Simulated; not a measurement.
# NiBF6, r2SCAN: a self-consistent calculation at fixed positions

Program: an electronic-structure code (development build), plane waves with its own PAW datasets. The cell is a known structure type with other elements put in, then strained and with its atoms displaced. It was generated, and needn't be a real material.

## Input

Lengths are in Å, energies in eV and positions fractional. Keys for the starting density, mixing and convergence are left out.

```yaml
crystal:
  lattice:
    - [2.52238, 4.220862, -0.000231]
    - [-2.442725, 4.174874, 0.036663]
    - [-2.50213, 1.395022, 4.330349]
  atoms:
    - { symbol: Ni, position: [0.484157, 0.988343, 0.514304] }
    - { symbol: B, position: [0.010914, 0.0313, 0.015289] }
    - { symbol: F, position: [0.418126, 0.578147, 0.237373] }
    - { symbol: F, position: [0.054232, 0.211847, 0.224237] }
    - { symbol: F, position: [0.829347, 0.771085, 0.260768] }
    - { symbol: F, position: [0.59258, 0.44384, 0.743646] }
    - { symbol: F, position: [0.984421, 0.827463, 0.735479] }
    - { symbol: F, position: [0.220293, 0.174585, 0.774897] }
kpoints:
  mp_grid: { grid: [5, 5, 4], shift: [0.5, 0.5, 0.0] }
magnetization:
  spin_polarized: false
scf:
  occupations: { method: fermi_dirac }
  lower_state_search: "off"
hamiltonian:
  pseudopotentials: { kind: paw }
  xc: r2scan
basis:
  ecutwfc: 500
```

## Result

- Free energy: -10853.3907 eV per cell, -1356.6738 eV per atom (its zero depends on the PAW datasets)
- Energy extrapolated to zero smearing: -10853.2809 eV per cell
- Valence electrons: 63
- k-points at the start of the run: 51
- Spin: not polarised

Electrons near each atom are the smooth valence density's integral over a sphere (radii in Å: Ni 1.38, B 1.15, F 0.96). The spheres may overlap, only waves up to 11 Å⁻¹ are summed, and the values aren't ionic charges.

| Atom | Electrons |
|---|---|
| Ni 1 | 16.80 |
| B 2 | 2.26 |
| F 3 | 6.60 |
| F 4 | 6.65 |
| F 5 | 6.58 |
| F 6 | 6.62 |
| F 7 | 6.55 |
| F 8 | 6.65 |

Long-wave Fourier components of the smooth valence density, as its integral over the cell times exp(-iG·r), in electrons:

| h k l | d, Å | Re | Im |
|---|---|---|---|
| 0 0 1 | 4.305 | -12.2 | 1.21 |
| 1 0 0 | 4.077 | -7.81 | -3.31 |
| 0 1 1 | 4.048 | -8.11 | 0.47 |
| 1 1 0 | 3.981 | -9.16 | -4.65 |
| 1 0 -1 | 3.598 | 13.0 | 1.85 |
| 1 1 1 | 3.534 | 12.0 | 1.39 |
| 0 1 0 | 3.515 | 12.1 | 1.69 |
| 0 1 2 | 2.590 | 15.8 | -1.53 |
| 1 0 1 | 2.573 | 14.9 | -2.66 |
| 1 1 -1 | 2.548 | 14.2 | -1.02 |
| 1 -1 -1 | 2.482 | -2.20 | 2.52 |
| 2 1 0 | 2.457 | -3.83 | 5.49 |
| 1 2 1 | 2.418 | 4.29 | 2.03 |
| 1 0 -2 | 2.224 | -14.4 | -1.39 |

This state isn't known to be the ground state.
